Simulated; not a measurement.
# Bi4La2Au2, r2SCAN +U: a self-consistent calculation at fixed positions

Program: an electronic-structure code (development build), plane waves with its own PAW datasets. The cell matches entry 1561799 of the Crystallography Open Database, at 1.019 times its volume per atom.

## Input

Lengths are in Å, energies in eV and positions fractional. Keys for the starting density, mixing and convergence are left out.

```yaml
crystal:
  lattice:
    - [4.652062, 0.0, 0.0]
    - [0.0, 4.652062, 0.0]
    - [0.0, 0.0, 9.998461]
  atoms:
    - { symbol: Bi, position: [0.25, 0.25, 0.818] }
    - { symbol: Bi, position: [0.75, 0.75, 0.182] }
    - { symbol: La, position: [0.75, 0.75, 0.7622] }
    - { symbol: La, position: [0.25, 0.25, 0.2378] }
    - { symbol: Bi, position: [0.75, 0.25, 0.5] }
    - { symbol: Bi, position: [0.25, 0.75, 0.5] }
    - { symbol: Au, position: [0.75, 0.25, 0.0] }
    - { symbol: Au, position: [0.25, 0.75, 0.0] }
kpoints:
  mp_grid: { grid: [4, 4, 2], shift: [0.0, 0.0, 0.5] }
magnetization:
  spin_polarized: false
scf:
  occupations: { method: fermi_dirac, width: 0.0777 }
  lower_state_search: "off"
hamiltonian:
  pseudopotentials: { kind: paw }
  xc: r2scan
  hubbard:
    projectors: all-electron-ortho-atomic
    sites: [{ species: La, l: f, u_eff: 3.01 }]
basis:
  ecutwfc: 500
```

## Result

- Free energy: -88505.8274 eV per cell, -11063.2284 eV per atom (its zero depends on the PAW datasets)
- Energy extrapolated to zero smearing: -88505.7997 eV per cell
- Valence electrons: 120
- k-points at the start of the run: 6
- Spin: not polarised

Electrons near each atom are the smooth valence density's integral over a sphere (radii in Å: Bi 1.40, La 1.40, Au 1.40). The spheres may overlap, only waves up to 11 Å⁻¹ are summed, and the values aren't ionic charges.

| Atom | Electrons |
|---|---|
| Bi 1 | 12.96 |
| Bi 2 | 12.96 |
| La 3 | 8.17 |
| La 4 | 8.17 |
| Bi 5 | 12.89 |
| Bi 6 | 12.89 |
| Au 7 | 17.90 |
| Au 8 | 17.90 |

Eigenvalues of the Hubbard occupation matrices (for one spin):

- La 3 4f: 0.01 0.01 0.01 0.01 0.01 0.01 0.01
- La 4 4f: 0.01 0.01 0.01 0.01 0.01 0.01 0.01

Long-wave Fourier components of the smooth valence density, as its integral over the cell times exp(-iG·r), in electrons:

| h k l | d, Å | Re | Im |
|---|---|---|---|
| 0 0 1 | 9.998 | 21.3 | 0.00 |
| 0 0 2 | 4.999 | 25.3 | 0.00 |
| 0 1 1 | 4.218 | 6.85 | 0.00 |
| 0 1 -1 | 4.218 | -6.85 | 0.00 |
| 1 0 1 | 4.218 | 6.85 | 0.00 |
| 1 0 -1 | 4.218 | -6.85 | 0.00 |
| 0 1 2 | 3.406 | 12.0 | 0.00 |
| 0 1 -2 | 3.406 | -12.0 | 0.00 |
| 1 0 2 | 3.406 | 12.0 | 0.00 |
| 1 0 -2 | 3.406 | -12.0 | 0.00 |
| 0 0 3 | 3.333 | -10.9 | 0.00 |
| 1 1 0 | 3.289 | 16.4 | 0.00 |
| 1 -1 0 | 3.289 | -16.4 | 0.00 |
| 1 1 1 | 3.125 | 0.35 | 0.00 |

This state isn't known to be the ground state.
